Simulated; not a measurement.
# Br4Rb2I2Pd, a composed functional: a self-consistent calculation at fixed positions

Program: an electronic-structure code (development build), plane waves with its own PAW datasets. The cell matches entry 1535202 of the Crystallography Open Database, at 1.046 times its volume per atom.

## Input

Lengths are in Å, energies in eV and positions fractional. Keys for the starting density, mixing and convergence are left out.

```yaml
crystal:
  lattice:
    - [-4.268298, 4.268298, 4.579415]
    - [4.268298, -4.268298, 4.579415]
    - [4.268298, 4.268298, -4.579415]
  atoms:
    - { symbol: Br, position: [0.2043, 0.2043, 0.4086] }
    - { symbol: Br, position: [0.2043, 0.7957, 0.0] }
    - { symbol: Br, position: [0.7957, 0.7957, 0.5914] }
    - { symbol: Br, position: [0.7957, 0.2043, 0.0] }
    - { symbol: Rb, position: [0.25, 0.75, 0.5] }
    - { symbol: Rb, position: [0.75, 0.25, 0.5] }
    - { symbol: I, position: [0.3473, 0.3473, 0.0] }
    - { symbol: I, position: [0.6527, 0.6527, 0.0] }
    - { symbol: Pd, position: [0.0, 0.0, 0.0] }
kpoints:
  mp_grid: { grid: [2, 2, 2], shift: [0, 0, 0] }
magnetization:
  spin_polarized: false
scf:
  occupations: { method: cold, width: 0.0673 }
hamiltonian:
  pseudopotentials: { kind: paw }
  xc: { exchange: pbesol, correlation: pbesol, exx: { coeff: 0.346 } }
basis:
  ecutwfc: 420
```

## Result

The hybrid ran on the mesh above. Its free energy and density were then corrected to a 3×3×3 mesh, by adding the change that a PBEsol run showed between the two meshes.

- Free energy: -39391.5342 eV per cell, -4376.8371 eV per atom (its zero depends on the PAW datasets)
- Valence electrons: 98
- k-points at the start of the run: 4
- Spin: not polarised

Electrons near each atom are the smooth valence density's integral over a sphere (radii in Å: Br 1.40, Rb 1.40, I 1.40, Pd 1.40). The spheres may overlap, only waves up to 11 Å⁻¹ are summed, and the values aren't ionic charges.

| Atom | Electrons |
|---|---|
| Br 1 | 6.10 |
| Br 2 | 6.10 |
| Br 3 | 6.10 |
| Br 4 | 6.10 |
| Rb 5 | 7.42 |
| Rb 6 | 7.42 |
| I 7 | 14.99 |
| I 8 | 14.99 |
| Pd 9 | 17.28 |

Long-wave Fourier components of the smooth valence density, as its integral over the cell times exp(-iG·r), in electrons:

| h k l | d, Å | Re | Im |
|---|---|---|---|
| 0 1 0 | 6.245 | 5.62 | 0.00 |
| 0 1 -1 | 6.245 | 5.62 | 0.00 |
| 1 0 0 | 6.245 | 5.62 | 0.00 |
| 1 0 -1 | 6.245 | 5.62 | 0.00 |
| 0 0 1 | 6.036 | 32.9 | 0.00 |
| 1 -1 0 | 6.036 | 32.9 | 0.00 |
| 1 1 -1 | 4.579 | 12.6 | 0.00 |
| 1 -1 1 | 4.268 | 35.8 | 0.00 |
| 1 -1 -1 | 4.268 | 35.8 | 0.00 |
| 0 2 -1 | 3.648 | 16.6 | 0.00 |
| 1 1 0 | 3.648 | 16.6 | 0.00 |
| 1 1 -2 | 3.648 | 16.6 | 0.00 |
| 2 0 -1 | 3.648 | 16.6 | 0.00 |
| 0 1 1 | 3.524 | -3.73 | 0.00 |

This state isn't known to be the ground state.
